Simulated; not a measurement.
# Zr2Br2, r2SCAN: a self-consistent calculation at fixed positions

Program: an electronic-structure code (development build), plane waves with its own PAW datasets. The cell is strained, with displaced atoms. It was generated, and needn't be a real material.

## Input

Lengths are in Å, energies in eV and positions fractional. Keys for the starting density, mixing and convergence are left out.

```yaml
crystal:
  lattice:
    - [3.4769, 0.021797, -0.049602]
    - [-1.719573, 3.005176, 0.030262]
    - [-1.864647, 1.011304, 9.305404]
  atoms:
    - { symbol: Zr, position: [0.196614, 0.737327, 0.625715] }
    - { symbol: Zr, position: [0.772255, 0.195165, 0.366921] }
    - { symbol: Br, position: [0.415493, 0.609784, 0.167525] }
    - { symbol: Br, position: [0.581933, 0.393384, 0.808325] }
kpoints:
  mp_grid: { grid: [6, 6, 2], shift: [0.5, 0.0, 0.5] }
magnetization:
  spin_polarized: false
scf:
  occupations: { method: fermi_dirac }
  lower_state_search: "off"
hamiltonian:
  pseudopotentials: { kind: paw }
  xc: r2scan
basis:
  ecutwfc: 500
```

## Result

- Free energy: -13980.0127 eV per cell, -3495.0032 eV per atom (its zero depends on the PAW datasets)
- Energy extrapolated to zero smearing: -13979.9966 eV per cell
- Valence electrons: 38
- k-points at the start of the run: 36
- Spin: not polarised

Electrons near each atom are the smooth valence density's integral over a sphere (radii in Å: Zr 1.40, Br 1.40). The spheres may overlap, only waves up to 11 Å⁻¹ are summed, and the values aren't ionic charges.

| Atom | Electrons |
|---|---|
| Zr 1 | 10.08 |
| Zr 2 | 9.96 |
| Br 3 | 6.24 |
| Br 4 | 6.34 |

Long-wave Fourier components of the smooth valence density, as its integral over the cell times exp(-iG·r), in electrons:

| h k l | d, Å | Re | Im |
|---|---|---|---|
| 0 0 1 | 9.276 | -9.72 | 0.06 |
| 0 0 2 | 4.638 | -6.70 | -0.99 |
| 0 0 3 | 3.092 | 3.45 | -0.69 |
| 1 0 0 | 3.003 | -2.18 | 0.23 |
| 0 1 0 | 2.997 | -2.88 | 0.42 |
| 1 -1 -1 | 2.986 | 0.54 | -0.38 |
| 1 0 -1 | 2.973 | -9.58 | -0.77 |
| 0 1 1 | 2.950 | -7.75 | -2.12 |
| 1 -1 0 | 2.912 | -8.50 | 1.23 |
| 1 -1 -2 | 2.778 | -0.41 | -0.08 |
| 0 1 -1 | 2.763 | 2.11 | 1.61 |
| 1 0 1 | 2.753 | 1.70 | 0.36 |
| 1 0 -2 | 2.686 | 13.9 | -0.10 |
| 0 1 2 | 2.656 | 13.8 | 3.10 |

This state isn't known to be the ground state.
